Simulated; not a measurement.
# Ca4H4Cl4, r2SCAN: a self-consistent calculation at fixed positions

Program: an electronic-structure code (development build), plane waves with its own PAW datasets. The cell is a slab in vacuum. It was generated, and needn't be a real material.

## Input

Lengths are in Å, energies in eV and positions fractional. Keys for the starting density, mixing and convergence are left out.

```yaml
crystal:
  lattice:
    - [8.525949, 0.0, 0.0]
    - [0.195128, -3.763778, 0.0]
    - [0.0, 0.0, 22.79532688]
  atoms:
    - { symbol: Ca, position: [0.061919, 0.041387, 0.48366301] }
    - { symbol: Ca, position: [0.305273, 0.040391, 0.62711656] }
    - { symbol: Ca, position: [0.180846, 0.49189, 0.37288344] }
    - { symbol: Ca, position: [0.400392, 0.544331, 0.525879] }
    - { symbol: H, position: [0.068539, 0.038567, 0.39349324] }
    - { symbol: H, position: [0.278538, 0.029317, 0.52770029] }
    - { symbol: H, position: [0.178727, 0.485227, 0.46818084] }
    - { symbol: H, position: [0.381154, 0.556616, 0.60752167] }
    - { symbol: Cl, position: [0.409506, 0.969398, 0.41370385] }
    - { symbol: Cl, position: [0.639534, 0.067209, 0.57385623] }
    - { symbol: Cl, position: [0.799999, 0.507132, 0.43671612] }
    - { symbol: Cl, position: [0.036696, 0.589832, 0.58690201] }
kpoints:
  mp_grid: { grid: [2, 5, 1], shift: [0.5, 0.0, 0.0] }
magnetization:
  spin_polarized: false
scf:
  occupations: { method: cold, width: 0.1729 }
  lower_state_search: "off"
hamiltonian:
  pseudopotentials: { kind: paw }
  xc: r2scan
efield:
  axis: 3
  dipole_correction: true
basis:
  ecutwfc: 500
```

## Result

- Free energy: -11699.5840 eV per cell, -974.9653 eV per atom (its zero depends on the PAW datasets)
- Energy extrapolated to zero smearing: -11699.5840 eV per cell
- Valence electrons: 72
- k-points at the start of the run: 5
- Spin: not polarised

Electrons near each atom are the smooth valence density's integral over a sphere (radii in Å: Ca 1.40, H 0.66, Cl 1.28). The spheres may overlap, only waves up to 11 Å⁻¹ are summed, and the values aren't ionic charges.

| Atom | Electrons |
|---|---|
| Ca 1 | 8.49 |
| Ca 2 | 8.46 |
| Ca 3 | 8.44 |
| Ca 4 | 8.54 |
| H 5 | 0.71 |
| H 6 | 0.73 |
| H 7 | 0.72 |
| H 8 | 0.77 |
| Cl 9 | 6.22 |
| Cl 10 | 6.18 |
| Cl 11 | 6.17 |
| Cl 12 | 6.20 |

Long-wave Fourier components of the smooth valence density, as the integral over the cell of the density times exp(-iG·r), in electrons:

| h k l | d, Å | Re | Im |
|---|---|---|---|
| 0 0 1 | 22.795 | -61.5 | 0.98 |
| 0 0 2 | 11.398 | 35.4 | -1.60 |
| 1 0 0 | 8.514 | 0.89 | -21.4 |
| 1 0 1 | 7.976 | -0.82 | 12.0 |
| 1 0 -1 | 7.976 | -0.84 | 20.9 |
| 0 0 3 | 7.598 | -6.86 | 1.65 |
| 1 0 2 | 6.821 | 0.57 | 1.73 |
| 1 0 -2 | 6.821 | 0.98 | -11.7 |
| 0 0 4 | 5.699 | -11.7 | -1.20 |
| 1 0 3 | 5.669 | -0.24 | -11.7 |
| 1 0 -3 | 5.669 | -1.63 | 0.80 |
| 1 0 4 | 4.736 | 0.00 | 12.9 |
| 1 0 -4 | 4.736 | 2.90 | 3.96 |
| 0 0 5 | 4.559 | 15.2 | 0.49 |

This state isn't known to be the ground state.
